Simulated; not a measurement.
# F6Rb2MoCr, a composed functional: a self-consistent calculation at fixed positions

Program: an electronic-structure code (development build), plane waves with its own PAW datasets. The cell is a known structure type with other elements put in, then strained and with its atoms displaced. It was generated, and needn't be a real material.

## Input

Lengths are in Å, energies in eV and positions fractional. Keys for the starting density, mixing and convergence are left out.

```yaml
crystal:
  lattice:
    - [0.013738, 4.203766, 4.200631]
    - [4.225934, -0.00854, 4.22291]
    - [4.214774, 4.214885, 0.00262]
  atoms:
    - { symbol: F, position: [0.807024, 0.224342, 0.234076] }
    - { symbol: F, position: [0.171605, 0.747975, 0.282705] }
    - { symbol: F, position: [0.24065, 0.820648, 0.719642] }
    - { symbol: F, position: [0.782273, 0.212392, 0.773592] }
    - { symbol: F, position: [0.169027, 0.248977, 0.7931] }
    - { symbol: F, position: [0.772225, 0.775561, 0.201744] }
    - { symbol: Rb, position: [0.186289, 0.259943, 0.272004] }
    - { symbol: Rb, position: [0.760262, 0.793085, 0.715483] }
    - { symbol: Mo, position: [0.513149, 0.496713, 0.46902] }
    - { symbol: Cr, position: [0.969852, 0.990489, 0.039119] }
kpoints:
  mp_grid: { grid: [4, 4, 4], shift: [0.5, 0.0, 0.5] }
magnetization:
  spin_polarized: false
scf:
  occupations: { method: fermi_dirac }
  lower_state_search: "off"
hamiltonian:
  pseudopotentials: { kind: paw }
  xc: { exchange: r2scan, correlation: pbe }
basis:
  ecutwfc: 500
```

## Result

- Free energy: -19765.6260 eV per cell, -1976.5626 eV per atom (its zero depends on the PAW datasets)
- Energy extrapolated to zero smearing: -19765.4332 eV per cell
- Valence electrons: 88
- k-points at the start of the run: 32
- Spin: not polarised

Electrons near each atom are the smooth valence density's integral over a sphere (radii in Å: F 0.96, Rb 1.40, Mo 1.40, Cr 1.40). The spheres may overlap, only waves up to 11 Å⁻¹ are summed, and the values aren't ionic charges.

| Atom | Electrons |
|---|---|
| F 1 | 6.83 |
| F 2 | 6.80 |
| F 3 | 6.74 |
| F 4 | 6.78 |
| F 5 | 6.77 |
| F 6 | 6.83 |
| Rb 7 | 7.53 |
| Rb 8 | 7.52 |
| Mo 9 | 12.34 |
| Cr 10 | 14.73 |

Long-wave Fourier components of the smooth valence density, as its integral over the cell times exp(-iG·r), in electrons:

| h k l | d, Å | Re | Im |
|---|---|---|---|
| 0 1 0 | 4.880 | 8.39 | -0.24 |
| 1 1 1 | 4.867 | 3.66 | -1.10 |
| 0 0 1 | 4.863 | 1.05 | -4.82 |
| 1 0 0 | 4.846 | 14.5 | 4.47 |
| 1 0 1 | 4.214 | 22.1 | 0.95 |
| 0 1 1 | 4.213 | 21.6 | 0.17 |
| 1 1 0 | 4.210 | 22.0 | 0.46 |
| 1 2 1 | 2.987 | 14.9 | 5.57 |
| 0 1 -1 | 2.985 | 13.5 | -5.45 |
| 1 1 2 | 2.980 | 13.5 | 3.35 |
| 1 -1 0 | 2.978 | 15.5 | 5.73 |
| 2 1 1 | 2.971 | 16.1 | -4.65 |
| 1 0 -1 | 2.970 | 13.7 | 7.60 |
| 1 2 0 | 2.546 | -3.52 | 1.11 |

This state isn't known to be the ground state.
